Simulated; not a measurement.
# Pt6Lu2, a composed functional: a self-consistent calculation at fixed positions

Program: an electronic-structure code (development build), plane waves with its own PAW datasets. The cell is strained, with displaced atoms. It was generated, and needn't be a real material.

## Input

Lengths are in Å, energies in eV and positions fractional. Keys for the starting density, mixing and convergence are left out.

```yaml
crystal:
  lattice:
    - [3.934883, 0.019114, -3.988144]
    - [0.013767, 3.997092, -0.005347]
    - [4.024473, 0.00842, 4.077734]
  atoms:
    - { symbol: Pt, position: [0.248185, 0.485628, 0.754862] }
    - { symbol: Pt, position: [0.763925, 0.482115, 0.248242] }
    - { symbol: Pt, position: [0.999002, 0.999472, 0.510383] }
    - { symbol: Pt, position: [0.498786, 0.996628, 0.992043] }
    - { symbol: Pt, position: [0.248263, 0.490109, 0.240246] }
    - { symbol: Pt, position: [0.750753, 0.510152, 0.742161] }
    - { symbol: Lu, position: [0.990282, 0.001099, 0.009213] }
    - { symbol: Lu, position: [0.508817, 0.005846, 0.500009] }
kpoints:
  mp_grid: { grid: [2, 3, 2], shift: [0, 0, 0] }
magnetization:
  spin_polarized: false
scf:
  occupations: { method: fermi_dirac, width: 0.0517 }
hamiltonian:
  pseudopotentials: { kind: paw }
  xc:
    exchange: pbe
    correlation: pbe
    exx: { coeff: 0.41, omega: 0.335 }
basis:
  ecutwfc: 420
```

## Result

The hybrid ran on the mesh above. Its free energy and density were then corrected to a 3×5×3 mesh, by adding the change that a PBE run showed between the two meshes.

- Free energy: -104633.2628 eV per cell, -13079.1579 eV per atom (its zero depends on the PAW datasets)
- Valence electrons: 158
- k-points at the start of the run: 8
- Spin: not polarised

Electrons near each atom are the smooth valence density's integral over a sphere (radii in Å: Pt 1.40, Lu 1.40). The spheres may overlap, only waves up to 11 Å⁻¹ are summed, and the values aren't ionic charges.

| Atom | Electrons |
|---|---|
| Pt 1 | 17.18 |
| Pt 2 | 17.22 |
| Pt 3 | 17.20 |
| Pt 4 | 17.18 |
| Pt 5 | 17.17 |
| Pt 6 | 17.21 |
| Lu 7 | 23.22 |
| Lu 8 | 23.16 |

Long-wave Fourier components of the smooth valence density, as its integral over the cell times exp(-iG·r), in electrons:

| h k l | d, Å | Re | Im |
|---|---|---|---|
| 0 0 1 | 5.729 | 0.83 | 0.52 |
| 1 0 0 | 5.602 | 1.77 | 2.48 |
| 1 0 -1 | 4.032 | 12.6 | 0.24 |
| 0 1 0 | 3.997 | 12.9 | -3.25 |
| 1 0 1 | 3.979 | 12.7 | -3.87 |
| 0 1 1 | 3.283 | -2.41 | 0.92 |
| 0 1 -1 | 3.273 | 1.15 | 0.33 |
| 1 1 0 | 3.264 | -2.50 | 2.37 |
| 1 -1 0 | 3.243 | -0.13 | 1.97 |
| 0 0 2 | 2.864 | 12.5 | -4.17 |
| 1 1 -1 | 2.843 | 12.5 | 2.37 |
| 1 -1 -1 | 2.835 | 12.3 | 0.12 |
| 1 1 1 | 2.830 | 12.6 | -1.78 |
| 1 -1 1 | 2.810 | 12.8 | 4.38 |

This state isn't known to be the ground state.
